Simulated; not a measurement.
# Er2Se4Tl2, PBE +U: a self-consistent calculation at fixed positions

Program: an electronic-structure code (development build), plane waves with its own PAW datasets. The cell is a known structure type with other elements put in, at an estimated volume. It was generated, and needn't be a real material.

## Input

Lengths are in Å, energies in eV and positions fractional. Keys for the starting density, mixing and convergence are left out.

```yaml
crystal:
  lattice:
    - [0.0, 7.11948417, 0.0]
    - [-2.05522191, 1.18658103, 7.76221175]
    - [2.05522191, 1.18658103, 7.76221175]
  atoms:
    - { symbol: Er, position: [0.0, 0.0, 0.0], spin: 3.0 }
    - { symbol: Er, position: [0.5, 0.5, 0.5], spin: -3.0 }
    - { symbol: Se, position: [0.365, 0.905, 0.905], spin: 0.0 }
    - { symbol: Se, position: [0.865, 0.405, 0.405], spin: 0.0 }
    - { symbol: Se, position: [0.135, 0.595, 0.595], spin: 0.0 }
    - { symbol: Se, position: [0.635, 0.095, 0.095], spin: 0.0 }
    - { symbol: Tl, position: [0.25, 0.25, 0.25], spin: 0.0 }
    - { symbol: Tl, position: [0.75, 0.75, 0.75], spin: 0.0 }
kpoints:
  mp_grid: { grid: [3, 5, 5], shift: [0.5, 0.0, 0.0] }
magnetization:
  spin_polarized: true
scf:
  occupations: { method: fermi_dirac }
hamiltonian:
  pseudopotentials: { kind: paw }
  xc: pbe
  hubbard:
    projectors: all-electron-ortho-atomic
    sites:
      - { species: Er, l: f, u_eff: 2.14 }
      - { species: Se, l: p, u_eff: 0.0 }
    v: [{ species: [Er, Se], l: [f, p], v: 0.43, r_cut: 3.353 }]
basis:
  ecutwfc: 420
```

## Result

- Free energy: -68948.8263 eV per cell, -8618.6033 eV per atom (its zero depends on the PAW datasets)
- Energy extrapolated to zero smearing: -68948.8118 eV per cell
- Valence electrons: 134
- k-points at the start of the run: 24
- Spin: collinear
- Total spin moment of the cell: about 0.0 μB

Electrons near each atom are the smooth valence density's integral over a sphere (radii in Å: Er 1.40, Se 1.40, Tl 1.40). The spheres may overlap, only waves up to 11 Å⁻¹ are summed, and the values aren't ionic charges. The spin moments are the program's own, from other spheres that don't overlap.

| Atom | Electrons | Spin moment, μB |
|---|---|---|
| Er 1 | 19.87 | 2.81 |
| Er 2 | 19.87 | -2.81 |
| Se 3 | 15.11 | -0.01 |
| Se 4 | 15.11 | 0.01 |
| Se 5 | 15.11 | 0.01 |
| Se 6 | 15.11 | -0.01 |
| Tl 7 | 11.14 | 0.00 |
| Tl 8 | 11.14 | 0.00 |

Long-wave Fourier components of the smooth valence density, as its integral over the cell times exp(-iG·r), in electrons:

| h k l | d, Å | Re | Im |
|---|---|---|---|
| 0 1 1 | 7.762 | 39.5 | 0.00 |
| 0 2 2 | 3.881 | 13.6 | 0.00 |
| 1 0 1 | 3.519 | 9.44 | 0.00 |
| 1 1 0 | 3.519 | 9.44 | 0.00 |
| 2 0 0 | 3.519 | 9.41 | 0.00 |
| 1 0 -1 | 3.404 | 0.91 | 0.00 |
| 1 -1 0 | 3.404 | 0.91 | 0.00 |
| 2 1 1 | 3.404 | 0.91 | 0.00 |
| 1 1 2 | 3.037 | 81.6 | 0.00 |
| 1 2 1 | 3.037 | 81.6 | 0.00 |
| 2 -1 -1 | 3.037 | 81.6 | 0.00 |
| 1 -2 -1 | 2.828 | -9.97 | 0.00 |
| 1 -1 -2 | 2.828 | -9.97 | 0.00 |
| 2 2 2 | 2.828 | -9.98 | 0.00 |

This state isn't known to be the ground state. An open f shell has many self-consistent states, and a run often ends in a higher one.
